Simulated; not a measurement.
# Ce4Al2Au6, PBE: a self-consistent calculation at fixed positions

Program: an electronic-structure code (development build), plane waves with its own PAW datasets. The cell is disordered. It was generated, and needn't be a real material.

## Input

Lengths are in Å, energies in eV and positions fractional. Keys for the starting density, mixing and convergence are left out.

```yaml
crystal:
  lattice:
    - [7.520043, -0.198871, 0.10578]
    - [1.175759, 6.341815, 1.02833]
    - [0.062212, -0.894749, 5.724751]
  atoms:
    - { symbol: Ce, position: [0.145689, 0.55705, 0.990542] }
    - { symbol: Ce, position: [0.052241, 0.046736, 0.209766] }
    - { symbol: Ce, position: [0.516616, 0.016034, 0.94642] }
    - { symbol: Ce, position: [0.329144, 0.309954, 0.50307] }
    - { symbol: Al, position: [0.785036, 0.513867, 0.165295] }
    - { symbol: Al, position: [0.005909, 0.669232, 0.478759] }
    - { symbol: Au, position: [0.432965, 0.691717, 0.283073] }
    - { symbol: Au, position: [0.907337, 0.342771, 0.634829] }
    - { symbol: Au, position: [0.6817, 0.031331, 0.411239] }
    - { symbol: Au, position: [0.244949, 0.867268, 0.633469] }
    - { symbol: Au, position: [0.666015, 0.674862, 0.609836] }
    - { symbol: Au, position: [0.897259, 0.959393, 0.755774] }
kpoints:
  mp_grid: { grid: [3, 3, 3], shift: [0.0, 0.0, 0.0] }
magnetization:
  spin_polarized: false
scf:
  occupations: { method: fermi_dirac }
  lower_state_search: "off"
hamiltonian:
  pseudopotentials: { kind: paw }
  xc: pbe
basis:
  ecutwfc: 420
```

## Result

- Free energy: -106275.1182 eV per cell, -8856.2598 eV per atom (its zero depends on the PAW datasets)
- Energy extrapolated to zero smearing: -106274.6327 eV per cell
- Valence electrons: 168
- k-points at the start of the run: 14
- Spin: not polarised

Electrons near each atom are the smooth valence density's integral over a sphere (radii in Å: Ce 1.40, Al 1.40, Au 1.40). The spheres may overlap, only waves up to 11 Å⁻¹ are summed, and the values aren't ionic charges.

| Atom | Electrons |
|---|---|
| Ce 1 | 9.43 |
| Ce 2 | 9.40 |
| Ce 3 | 9.35 |
| Ce 4 | 9.41 |
| Al 5 | 1.85 |
| Al 6 | 2.47 |
| Au 7 | 18.01 |
| Au 8 | 17.97 |
| Au 9 | 17.99 |
| Au 10 | 18.04 |
| Au 11 | 18.03 |
| Au 12 | 18.12 |

Long-wave Fourier components of the smooth valence density, as its integral over the cell times exp(-iG·r), in electrons:

| h k l | d, Å | Re | Im |
|---|---|---|---|
| 1 0 0 | 7.428 | 0.85 | 9.63 |
| 0 1 0 | 6.451 | 24.3 | 23.2 |
| 0 0 1 | 5.792 | -41.8 | 19.8 |
| 1 1 0 | 5.298 | 10.5 | -11.8 |
| 1 0 1 | 4.631 | -4.74 | 10.3 |
| 1 -1 0 | 4.532 | -5.36 | 29.7 |
| 1 0 -1 | 4.507 | 19.6 | -38.3 |
| 0 1 1 | 4.316 | -2.96 | 2.75 |
| 0 1 -1 | 4.303 | -1.86 | -7.90 |
| 1 1 1 | 3.954 | 3.86 | 12.1 |
| 1 1 -1 | 3.866 | -8.54 | 18.6 |
| 2 0 0 | 3.714 | -4.90 | 7.29 |
| 1 -1 1 | 3.595 | 12.0 | -3.68 |
| 1 -1 -1 | 3.544 | -17.7 | -7.27 |

This state isn't known to be the ground state.
